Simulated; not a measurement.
# Sb2Na6, PBE: a self-consistent calculation at fixed positions

Program: an electronic-structure code (development build), plane waves with its own PAW datasets. The cell is a known structure type with other elements put in, then strained and with its atoms displaced. It was generated, and needn't be a real material.

## Input

Lengths are in Å, energies in eV and positions fractional. Keys for the starting density, mixing and convergence are left out.

```yaml
crystal:
  lattice:
    - [5.101272, 0.005297, -0.001935]
    - [-2.546048, 4.510658, 0.052871]
    - [-0.003419, 0.105869, 9.083415]
  atoms:
    - { symbol: Sb, position: [0.352493, 0.695085, 0.25249] }
    - { symbol: Sb, position: [0.677504, 0.380578, 0.760415] }
    - { symbol: Na, position: [0.016075, 0.985513, 0.245093] }
    - { symbol: Na, position: [0.052595, 0.040836, 0.736262] }
    - { symbol: Na, position: [0.355321, 0.7214, 0.593431] }
    - { symbol: Na, position: [0.643178, 0.250752, 0.087559] }
    - { symbol: Na, position: [0.325363, 0.628836, 0.93784] }
    - { symbol: Na, position: [0.652874, 0.247626, 0.427579] }
kpoints:
  mp_grid: { grid: [4, 4, 2], shift: [0.5, 0.0, 0.5] }
magnetization:
  spin_polarized: false
scf:
  occupations: { method: fermi_dirac }
  lower_state_search: "off"
hamiltonian:
  pseudopotentials: { kind: paw }
  xc: pbe
basis:
  ecutwfc: 420
```

## Result

- Free energy: -21890.1321 eV per cell, -2736.2665 eV per atom (its zero depends on the PAW datasets)
- Energy extrapolated to zero smearing: -21890.1319 eV per cell
- Valence electrons: 84
- k-points at the start of the run: 16
- Spin: not polarised

Electrons near each atom are the smooth valence density's integral over a sphere (radii in Å: Sb 1.40, Na 1.40). The spheres may overlap, only waves up to 11 Å⁻¹ are summed, and the values aren't ionic charges.

| Atom | Electrons |
|---|---|
| Sb 1 | 13.24 |
| Sb 2 | 13.20 |
| Na 3 | 8.39 |
| Na 4 | 8.38 |
| Na 5 | 8.30 |
| Na 6 | 8.34 |
| Na 7 | 8.32 |
| Na 8 | 8.31 |

Long-wave Fourier components of the smooth valence density, as its integral over the cell times exp(-iG·r), in electrons:

| h k l | d, Å | Re | Im |
|---|---|---|---|
| 0 0 1 | 9.082 | 0.63 | -0.29 |
| 0 0 2 | 4.541 | -22.3 | -2.29 |
| 0 1 0 | 4.512 | -4.27 | -0.34 |
| 1 0 0 | 4.445 | -14.7 | -2.64 |
| 1 -1 0 | 4.437 | -14.6 | 0.37 |
| 0 1 1 | 4.079 | 2.90 | -8.55 |
| 1 0 1 | 4.009 | -5.74 | 1.10 |
| 1 -1 -1 | 4.006 | -7.09 | -4.20 |
| 0 1 -1 | 4.004 | -11.9 | 6.02 |
| 1 0 -1 | 3.975 | 5.60 | -2.61 |
| 1 -1 1 | 3.968 | 10.8 | 5.79 |
| 0 1 2 | 3.238 | -4.82 | -7.21 |
| 1 0 2 | 3.193 | -13.2 | 1.64 |
| 1 -1 -2 | 3.193 | -14.9 | 4.26 |

This state isn't known to be the ground state.
